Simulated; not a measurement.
# In2Sb4S8Br2, BLYP: a self-consistent calculation at fixed positions

Program: an electronic-structure code (development build), plane waves with its own PAW datasets. The cell is strained, with displaced atoms. It was generated, and needn't be a real material.

## Input

Lengths are in Å, energies in eV and positions fractional. Keys for the starting density, mixing and convergence are left out.

```yaml
crystal:
  lattice:
    - [-0.05753, 4.031143, -0.044916]
    - [9.937771, -2.165659, 0.043064]
    - [-4.383562, 2.199519, -10.279429]
  atoms:
    - { symbol: In, position: [0.34851, 0.078381, 0.43869] }
    - { symbol: In, position: [0.686319, 0.910103, 0.588599] }
    - { symbol: Sb, position: [0.057319, 0.296035, 0.216961] }
    - { symbol: Sb, position: [0.948862, 0.668447, 0.785945] }
    - { symbol: Sb, position: [0.689431, 0.318608, 0.935362] }
    - { symbol: Sb, position: [0.320616, 0.694782, 0.114354] }
    - { symbol: S, position: [0.248524, 0.094829, 0.6527] }
    - { symbol: S, position: [0.77435, 0.915489, 0.340543] }
    - { symbol: S, position: [0.282455, 0.509741, 0.86938] }
    - { symbol: S, position: [0.672684, 0.472061, 0.113833] }
    - { symbol: S, position: [0.08073, 0.163585, 0.947737] }
    - { symbol: S, position: [0.865529, 0.812662, 0.007642] }
    - { symbol: S, position: [0.522878, 0.124776, 0.199075] }
    - { symbol: S, position: [0.554086, 0.870691, 0.78803] }
    - { symbol: Br, position: [0.916094, 0.340342, 0.552463] }
    - { symbol: Br, position: [0.089266, 0.669208, 0.467887] }
kpoints:
  mp_grid: { grid: [5, 2, 2], shift: [0.0, 0.0, 0.0] }
magnetization:
  spin_polarized: false
scf:
  occupations: { method: fermi_dirac, width: 0.0189 }
  lower_state_search: "off"
hamiltonian:
  pseudopotentials: { kind: paw }
  xc: blyp
basis:
  ecutwfc: 420
```

## Result

- Free energy: -50076.6143 eV per cell, -3129.7884 eV per atom (its zero depends on the PAW datasets)
- Energy extrapolated to zero smearing: -50076.6143 eV per cell
- Valence electrons: 148
- k-points at the start of the run: 12
- Spin: not polarised

Electrons near each atom are the smooth valence density's integral over a sphere (radii in Å: In 1.40, Sb 1.40, S 1.32, Br 1.40). The spheres may overlap, only waves up to 11 Å⁻¹ are summed, and the values aren't ionic charges.

| Atom | Electrons |
|---|---|
| In 1 | 11.49 |
| In 2 | 11.40 |
| Sb 3 | 12.88 |
| Sb 4 | 12.95 |
| Sb 5 | 13.55 |
| Sb 6 | 12.82 |
| S 7 | 5.38 |
| S 8 | 5.32 |
| S 9 | 5.24 |
| S 10 | 5.80 |
| S 11 | 5.27 |
| S 12 | 5.36 |
| S 13 | 5.25 |
| S 14 | 5.26 |
| Br 15 | 6.03 |
| Br 16 | 6.04 |

Long-wave Fourier components of the smooth valence density, as its integral over the cell times exp(-iG·r), in electrons:

| h k l | d, Å | Re | Im |
|---|---|---|---|
| 0 0 1 | 10.246 | 11.1 | 0.98 |
| 0 1 0 | 9.112 | 3.91 | -0.28 |
| 0 1 -1 | 8.715 | -13.6 | -1.25 |
| 0 1 1 | 5.776 | -40.5 | -2.98 |
| 0 1 -2 | 5.477 | -2.31 | -3.94 |
| 0 0 2 | 5.123 | 6.44 | -4.26 |
| 0 2 -1 | 4.945 | -20.7 | -4.10 |
| 0 2 0 | 4.556 | -19.9 | -1.08 |
| 0 2 -2 | 4.357 | 0.10 | 0.99 |
| 1 -1 1 | 3.958 | 11.5 | 1.66 |
| 1 0 0 | 3.894 | 6.39 | 3.20 |
| 0 1 2 | 3.865 | 12.5 | -5.11 |
| 1 0 1 | 3.806 | -14.6 | 6.56 |
| 1 -1 0 | 3.803 | -14.4 | 1.52 |

This state isn't known to be the ground state.
